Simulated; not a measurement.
# Re5Sr, PBE: a self-consistent calculation at fixed positions

Program: an electronic-structure code (development build), plane waves with its own PAW datasets. The cell is a known structure type with other elements put in, at an estimated volume. It was generated, and needn't be a real material.

## Input

Lengths are in Å, energies in eV and positions fractional. Keys for the starting density, mixing and convergence are left out.

```yaml
crystal:
  lattice:
    - [5.189003, 0.0, 0.0]
    - [-2.594501, 4.493811, 0.0]
    - [0.0, 0.0, 4.257667]
  atoms:
    - { symbol: Re, position: [0.5, 0.0, 0.5] }
    - { symbol: Re, position: [0.5, 0.5, 0.5] }
    - { symbol: Re, position: [0.0, 0.5, 0.5] }
    - { symbol: Sr, position: [0.0, 0.0, 0.0] }
    - { symbol: Re, position: [0.3333, 0.6667, 0.0] }
    - { symbol: Re, position: [0.6666, 0.3333, 0.0] }
kpoints:
  mp_grid: { grid: [4, 4, 4], shift: [0.0, 0.0, 0.0] }
magnetization:
  spin_polarized: false
scf:
  occupations: { method: fermi_dirac, width: 0.1416 }
  lower_state_search: "off"
hamiltonian:
  pseudopotentials: { kind: paw }
  xc: pbe
basis:
  ecutwfc: 420
```

## Result

- Free energy: -57881.0223 eV per cell, -9646.8370 eV per atom (its zero depends on the PAW datasets)
- Energy extrapolated to zero smearing: -57880.8589 eV per cell
- Valence electrons: 85
- k-points at the start of the run: 21
- Spin: not polarised

Electrons near each atom are the smooth valence density's integral over a sphere (radii in Å: Re 1.40, Sr 1.40). The spheres may overlap, only waves up to 11 Å⁻¹ are summed, and the values aren't ionic charges.

| Atom | Electrons |
|---|---|
| Re 1 | 14.20 |
| Re 2 | 14.20 |
| Re 3 | 14.20 |
| Sr 4 | 8.41 |
| Re 5 | 14.05 |
| Re 6 | 14.05 |

Long-wave Fourier components of the smooth valence density, as its integral over the cell times exp(-iG·r), in electrons:

| h k l | d, Å | Re | Im |
|---|---|---|---|
| 0 1 0 | 4.494 | -15.7 | 0.00 |
| 1 0 0 | 4.494 | -15.7 | 0.00 |
| 1 -1 0 | 4.494 | -15.7 | 0.00 |
| 0 0 1 | 4.258 | -4.41 | 0.00 |
| 0 1 1 | 3.091 | 4.85 | 0.00 |
| 0 1 -1 | 3.091 | 4.85 | 0.00 |
| 1 0 1 | 3.091 | 4.85 | 0.00 |
| 1 0 -1 | 3.091 | 4.85 | 0.00 |
| 1 -1 1 | 3.091 | 4.85 | 0.00 |
| 1 -1 -1 | 3.091 | 4.85 | 0.00 |
| 1 1 0 | 2.595 | 10.8 | 0.00 |
| 1 -2 0 | 2.595 | 10.8 | 0.00 |
| 2 -1 0 | 2.595 | 10.8 | 0.01 |
| 0 2 0 | 2.247 | 14.2 | 0.00 |

This state isn't known to be the ground state.
